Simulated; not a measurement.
# H4Se2, PBE: a self-consistent calculation at fixed positions

Program: an electronic-structure code (development build), plane waves with its own PAW datasets. The cell is strained, with displaced atoms. It was generated, and needn't be a real material.

## Input

Lengths are in Å, energies in eV and positions fractional. Keys for the starting density, mixing and convergence are left out.

```yaml
crystal:
  lattice:
    - [-3.084166, -0.091603, 2.987474]
    - [2.882287, -0.078954, 2.785596]
    - [0.012649, 5.754428, -0.170558]
  atoms:
    - { symbol: H, position: [0.989054, 0.493344, 0.245867] }
    - { symbol: H, position: [0.495762, 0.998327, 0.750037] }
    - { symbol: H, position: [0.008595, 0.496637, 0.749887] }
    - { symbol: H, position: [0.500503, 0.002418, 0.250897] }
    - { symbol: Se, position: [0.005058, 0.015865, 0.992009] }
    - { symbol: Se, position: [0.508915, 0.504512, 0.498461] }
kpoints:
  mp_grid: { grid: [4, 5, 3], shift: [0.0, 0.5, 0.5] }
magnetization:
  spin_polarized: false
scf:
  occupations: { method: fermi_dirac }
  lower_state_search: "off"
hamiltonian:
  pseudopotentials: { kind: paw }
  xc: pbe
basis:
  ecutwfc: 420
```

## Result

- Free energy: -10994.4584 eV per cell, -1832.4097 eV per atom (its zero depends on the PAW datasets)
- Energy extrapolated to zero smearing: -10994.4260 eV per cell
- Valence electrons: 36
- k-points at the start of the run: 31
- Spin: not polarised

Electrons near each atom are the smooth valence density's integral over a sphere (radii in Å: H 0.66, Se 1.40). The spheres may overlap, only waves up to 11 Å⁻¹ are summed, and the values aren't ionic charges.

| Atom | Electrons |
|---|---|
| H 1 | 0.42 |
| H 2 | 0.42 |
| H 3 | 0.42 |
| H 4 | 0.42 |
| Se 5 | 14.51 |
| Se 6 | 14.51 |

Long-wave Fourier components of the smooth valence density, as the integral over the cell of the density times exp(-iG·r), in electrons:

| h k l | d, Å | Re | Im |
|---|---|---|---|
| 0 0 1 | 5.747 | 0.00 | 0.57 |
| 1 0 0 | 4.288 | 0.01 | 0.31 |
| 0 1 0 | 4.004 | -0.06 | -0.95 |
| 1 0 -1 | 3.513 | 23.4 | -1.74 |
| 1 0 1 | 3.365 | 23.1 | -0.32 |
| 0 1 -1 | 3.349 | 22.9 | -2.17 |
| 0 1 1 | 3.225 | 22.4 | -0.78 |
| 1 -1 0 | 2.978 | 19.2 | 0.46 |
| 1 1 0 | 2.878 | 18.7 | -2.35 |
| 0 0 2 | 2.873 | 18.7 | 1.24 |
| 1 -1 -1 | 2.645 | 0.04 | 0.55 |
| 1 -1 1 | 2.643 | -0.13 | 1.35 |
| 1 1 -1 | 2.636 | -0.09 | -0.85 |
| 1 1 1 | 2.514 | -0.05 | -0.07 |

This state isn't known to be the ground state.
